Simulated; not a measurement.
# Ce2, LDA: a self-consistent calculation at fixed positions

Program: an electronic-structure code (development build), plane waves with its own PAW datasets. The cell is strained, with displaced atoms. It was generated, and needn't be a real material.

## Input

Lengths are in Å, energies in eV and positions fractional. Keys for the starting density, mixing and convergence are left out.

```yaml
crystal:
  lattice:
    - [1.53782702, 2.97804316, 0.00039498]
    - [1.53411161, -2.97612948, -0.00145522]
    - [0.00179769, -0.00161581, -5.21469689]
  atoms:
    - { symbol: Ce, position: [0.10082299, 0.89305729, 0.75888096] }
    - { symbol: Ce, position: [0.89454364, 0.10589424, 0.24296736] }
kpoints:
  mp_grid: { grid: [7, 7, 4], shift: [0.5, 0.0, 0.5] }
magnetization:
  spin_polarized: false
scf:
  occupations: { method: gaussian, width: 0.0907 }
  lower_state_search: "off"
hamiltonian:
  pseudopotentials: { kind: paw }
  xc: lda
basis:
  ecutwfc: 420
```

## Result

- Free energy: -12795.2649 eV per cell, -6397.6325 eV per atom (its zero depends on the PAW datasets)
- Energy extrapolated to zero smearing: -12795.2556 eV per cell
- Valence electrons: 24
- k-points at the start of the run: 98
- Spin: not polarised

Electrons near each atom are the smooth valence density's integral over a sphere (radii in Å: Ce 1.40). The spheres may overlap, only waves up to 11 Å⁻¹ are summed, and the values aren't ionic charges.

| Atom | Electrons |
|---|---|
| Ce 1 | 9.79 |
| Ce 2 | 9.79 |

Long-wave Fourier components of the smooth valence density, as its integral over the cell times exp(-iG·r), in electrons:

| h k l | d, Å | Re | Im |
|---|---|---|---|
| 0 0 1 | 5.215 | 0.88 | -0.01 |
| 1 -1 0 | 2.977 | 2.34 | 0.03 |
| 1 0 0 | 2.731 | 6.13 | 0.09 |
| 0 1 0 | 2.729 | 6.03 | 0.02 |
| 0 0 2 | 2.607 | -6.78 | 0.08 |
| 1 -1 -1 | 2.586 | -6.37 | -0.11 |
| 1 -1 1 | 2.585 | 6.56 | 0.04 |
| 1 0 1 | 2.420 | 3.66 | 0.03 |
| 1 0 -1 | 2.419 | -3.16 | -0.06 |
| 0 1 1 | 2.418 | -3.25 | 0.01 |
| 0 1 -1 | 2.417 | 3.74 | 0.03 |
| 1 -1 -2 | 1.962 | -0.87 | -0.02 |
| 1 -1 2 | 1.961 | -0.37 | 0.00 |
| 1 0 2 | 1.886 | -1.56 | 0.00 |

This state isn't known to be the ground state.
